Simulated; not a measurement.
# O8Si2Na4, a composed functional: a self-consistent calculation at fixed positions

Program: an electronic-structure code (development build), plane waves with its own PAW datasets. The cell is a known structure type with other elements put in, at an estimated volume, with no exact symmetry. It was generated, and needn't be a real material.

## Input

Lengths are in Å, energies in eV and positions fractional. Keys for the starting density, mixing and convergence are left out.

```yaml
crystal:
  lattice:
    - [-0.02016682, 4.65683444, 4.57493702]
    - [4.59635531, -0.02322541, 4.57799562]
    - [4.56792897, 4.63146669, 0.00520093]
  atoms:
    - { symbol: O, position: [0.260477, 0.261214, 0.265706] }
    - { symbol: O, position: [0.294252, 0.737553, 0.733596] }
    - { symbol: O, position: [0.261031, 0.255935, 0.717851] }
    - { symbol: O, position: [0.730414, 0.289608, 0.740372] }
    - { symbol: O, position: [0.708444, 0.260496, 0.264577] }
    - { symbol: O, position: [0.738146, 0.739727, 0.733731] }
    - { symbol: O, position: [0.264665, 0.716068, 0.261544] }
    - { symbol: O, position: [0.739013, 0.738277, 0.285431] }
    - { symbol: Si, position: [0.376328, 0.371802, 0.372012] }
    - { symbol: Si, position: [0.628955, 0.622754, 0.622685] }
    - { symbol: Na, position: [0.99634, 0.999017, 0.004789] }
    - { symbol: Na, position: [0.498479, 0.00795, 0.995914] }
    - { symbol: Na, position: [0.997982, 0.001284, 0.50108] }
    - { symbol: Na, position: [0.998904, 0.50279, 0.000587] }
kpoints:
  mp_grid: { grid: [4, 4, 4], shift: [0.0, 0.5, 0.5] }
magnetization:
  spin_polarized: false
scf:
  occupations: { method: fermi_dirac }
  lower_state_search: "off"
hamiltonian:
  pseudopotentials: { kind: paw }
  xc: { exchange: r2scan, correlation: pbe }
basis:
  ecutwfc: 500
```

## Result

- Free energy: -11781.3757 eV per cell, -841.5268 eV per atom (its zero depends on the PAW datasets)
- Energy extrapolated to zero smearing: -11781.0384 eV per cell
- Valence electrons: 92
- k-points at the start of the run: 32
- Spin: not polarised

Electrons near each atom are the smooth valence density's integral over a sphere (radii in Å: O 0.95, Si 1.40, Na 1.40). The spheres may overlap, only waves up to 11 Å⁻¹ are summed, and the values aren't ionic charges.

| Atom | Electrons |
|---|---|
| O 1 | 5.61 |
| O 2 | 5.58 |
| O 3 | 5.56 |
| O 4 | 5.59 |
| O 5 | 5.60 |
| O 6 | 5.58 |
| O 7 | 5.55 |
| O 8 | 5.59 |
| Si 9 | 4.75 |
| Si 10 | 4.91 |
| Na 11 | 8.34 |
| Na 12 | 8.35 |
| Na 13 | 8.33 |
| Na 14 | 8.32 |

Long-wave Fourier components of the smooth valence density, as its integral over the cell times exp(-iG·r), in electrons:

| h k l | d, Å | Re | Im |
|---|---|---|---|
| 0 1 0 | 5.340 | 7.70 | -0.31 |
| 1 0 0 | 5.336 | 6.70 | 0.33 |
| 1 1 1 | 5.305 | -7.02 | 0.33 |
| 0 0 1 | 5.297 | 7.13 | -0.06 |
| 1 0 1 | 4.656 | 0.01 | -0.66 |
| 0 1 1 | 4.592 | -0.01 | -0.39 |
| 1 1 0 | 4.574 | -0.17 | 0.38 |
| 1 -1 0 | 3.287 | 3.09 | -0.68 |
| 2 1 1 | 3.264 | -3.00 | -0.02 |
| 0 1 -1 | 3.262 | 2.69 | -0.36 |
| 1 1 2 | 3.252 | -2.87 | -0.24 |
| 1 2 1 | 3.244 | -2.71 | -0.33 |
| 1 0 -1 | 3.238 | 2.90 | 0.60 |
| 1 -1 1 | 2.808 | -15.3 | -0.72 |

This state isn't known to be the ground state.
